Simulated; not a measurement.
# Si4Re4La2, PBE: a self-consistent calculation at fixed positions

Program: an electronic-structure code (development build), plane waves with its own PAW datasets. The cell is strained, with displaced atoms. It was generated, and needn't be a real material.

## Input

Lengths are in Å, energies in eV and positions fractional. Keys for the starting density, mixing and convergence are left out.

```yaml
crystal:
  lattice:
    - [-0.065302, 4.069122, -0.002079]
    - [4.284373, -0.06673, -0.095951]
    - [2.347815, 2.006471, -10.575878]
  atoms:
    - { symbol: Si, position: [0.61127, 0.354692, 0.291823] }
    - { symbol: Si, position: [0.397027, 0.657112, 0.711569] }
    - { symbol: Re, position: [0.955657, 0.706843, 0.578902] }
    - { symbol: Re, position: [0.03333, 0.286299, 0.425314] }
    - { symbol: Re, position: [0.451543, 0.212794, 0.572657] }
    - { symbol: Re, position: [0.530303, 0.784042, 0.429101] }
    - { symbol: La, position: [0.168043, 0.913095, 0.16948] }
    - { symbol: La, position: [0.836576, 0.087813, 0.825337] }
    - { symbol: Si, position: [0.723046, 0.469692, 0.066048] }
    - { symbol: Si, position: [0.291311, 0.536043, 0.935221] }
kpoints:
  mp_grid: { grid: [5, 4, 2], shift: [0.5, 0.0, 0.5] }
magnetization:
  spin_polarized: false
scf:
  occupations: { method: fermi_dirac }
  lower_state_search: "off"
hamiltonian:
  pseudopotentials: { kind: paw }
  xc: pbe
basis:
  ecutwfc: 420
```

## Result

- Free energy: -58520.5815 eV per cell, -5852.0581 eV per atom (its zero depends on the PAW datasets)
- Energy extrapolated to zero smearing: -58520.5229 eV per cell
- Valence electrons: 98
- k-points at the start of the run: 20
- Spin: not polarised

Electrons near each atom are the smooth valence density's integral over a sphere (radii in Å: Si 1.40, Re 1.40, La 1.40). The spheres may overlap, only waves up to 11 Å⁻¹ are summed, and the values aren't ionic charges.

| Atom | Electrons |
|---|---|
| Si 1 | 3.87 |
| Si 2 | 3.90 |
| Re 3 | 13.97 |
| Re 4 | 13.97 |
| Re 5 | 13.98 |
| Re 6 | 13.95 |
| La 7 | 8.27 |
| La 8 | 8.28 |
| Si 9 | 3.49 |
| Si 10 | 3.50 |

Long-wave Fourier components of the smooth valence density, as its integral over the cell times exp(-iG·r), in electrons:

| h k l | d, Å | Re | Im |
|---|---|---|---|
| 0 0 1 | 10.519 | -36.6 | 0.62 |
| 0 0 2 | 5.259 | 19.3 | -0.74 |
| 0 1 1 | 4.231 | 3.98 | 0.35 |
| 0 1 0 | 4.157 | 3.70 | 0.07 |
| 1 0 1 | 3.995 | -2.23 | 0.46 |
| 1 0 0 | 3.992 | 2.17 | -0.42 |
| 0 1 2 | 3.728 | 0.43 | -0.18 |
| 0 1 -1 | 3.582 | 0.67 | 0.23 |
| 1 0 2 | 3.522 | -7.89 | -0.93 |
| 1 0 -1 | 3.515 | 7.29 | 0.02 |
| 0 0 3 | 3.506 | -13.3 | -0.42 |
| 0 1 3 | 3.070 | -8.69 | -0.15 |
| 1 -1 0 | 2.996 | 0.03 | 0.02 |
| 0 1 -2 | 2.935 | -8.26 | -0.17 |

This state isn't known to be the ground state.
